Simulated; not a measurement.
# Ni3, PBE: a self-consistent calculation at fixed positions

Program: an electronic-structure code (development build), plane waves with its own PAW datasets. The cell is a crystal's, with a point defect. It was generated, and needn't be a real material.

## Input

Lengths are in Å, energies in eV and positions fractional. Keys for the starting density, mixing and convergence are left out.

```yaml
crystal:
  lattice:
    - [3.750997, 0.031014, 0.002144]
    - [0.031014, 3.705444, -0.020707]
    - [0.002144, -0.020707, 3.758101]
  atoms:
    - { symbol: Ni, position: [0.013851, 0.494374, 0.539536] }
    - { symbol: Ni, position: [0.509196, 0.006655, 0.504682] }
    - { symbol: Ni, position: [0.494583, 0.548782, 0.004215] }
kpoints:
  mp_grid: { grid: [5, 5, 5], shift: [0.0, 0.0, 0.5] }
magnetization:
  spin_polarized: false
scf:
  occupations: { method: fermi_dirac }
  lower_state_search: "off"
hamiltonian:
  pseudopotentials: { kind: paw }
  xc: pbe
basis:
  ecutwfc: 420
```

## Result

- Free energy: -17516.3581 eV per cell, -5838.7860 eV per atom (its zero depends on the PAW datasets)
- Energy extrapolated to zero smearing: -17516.2009 eV per cell
- Valence electrons: 54
- k-points at the start of the run: 63
- Spin: not polarised

Electrons near each atom are the smooth valence density's integral over a sphere (radii in Å: Ni 1.38). The spheres may overlap, only waves up to 11 Å⁻¹ are summed, and the values aren't ionic charges.

| Atom | Electrons |
|---|---|
| Ni 1 | 17.28 |
| Ni 2 | 17.29 |
| Ni 3 | 17.27 |

Long-wave Fourier components of the smooth valence density, as its integral over the cell times exp(-iG·r), in electrons:

| h k l | d, Å | Re | Im |
|---|---|---|---|
| 0 0 1 | 3.758 | -14.4 | 3.71 |
| 1 0 0 | 3.751 | -14.8 | -0.95 |
| 0 1 0 | 3.705 | -14.1 | 3.33 |
| 1 1 0 | 2.658 | -13.0 | -1.51 |
| 1 0 1 | 2.656 | -12.0 | 2.97 |
| 0 1 -1 | 2.653 | -12.7 | 7.23 |
| 1 0 -1 | 2.653 | -12.5 | -3.15 |
| 0 1 1 | 2.624 | -12.1 | 2.32 |
| 1 -1 0 | 2.614 | -13.2 | 5.97 |
| 1 1 -1 | 2.177 | 33.0 | -1.32 |
| 1 1 1 | 2.163 | 32.3 | -8.00 |
| 1 -1 1 | 2.155 | 32.0 | -1.10 |
| 1 -1 -1 | 2.137 | 32.3 | 5.50 |
| 0 0 2 | 1.879 | 28.6 | -5.85 |

This state isn't known to be the ground state.
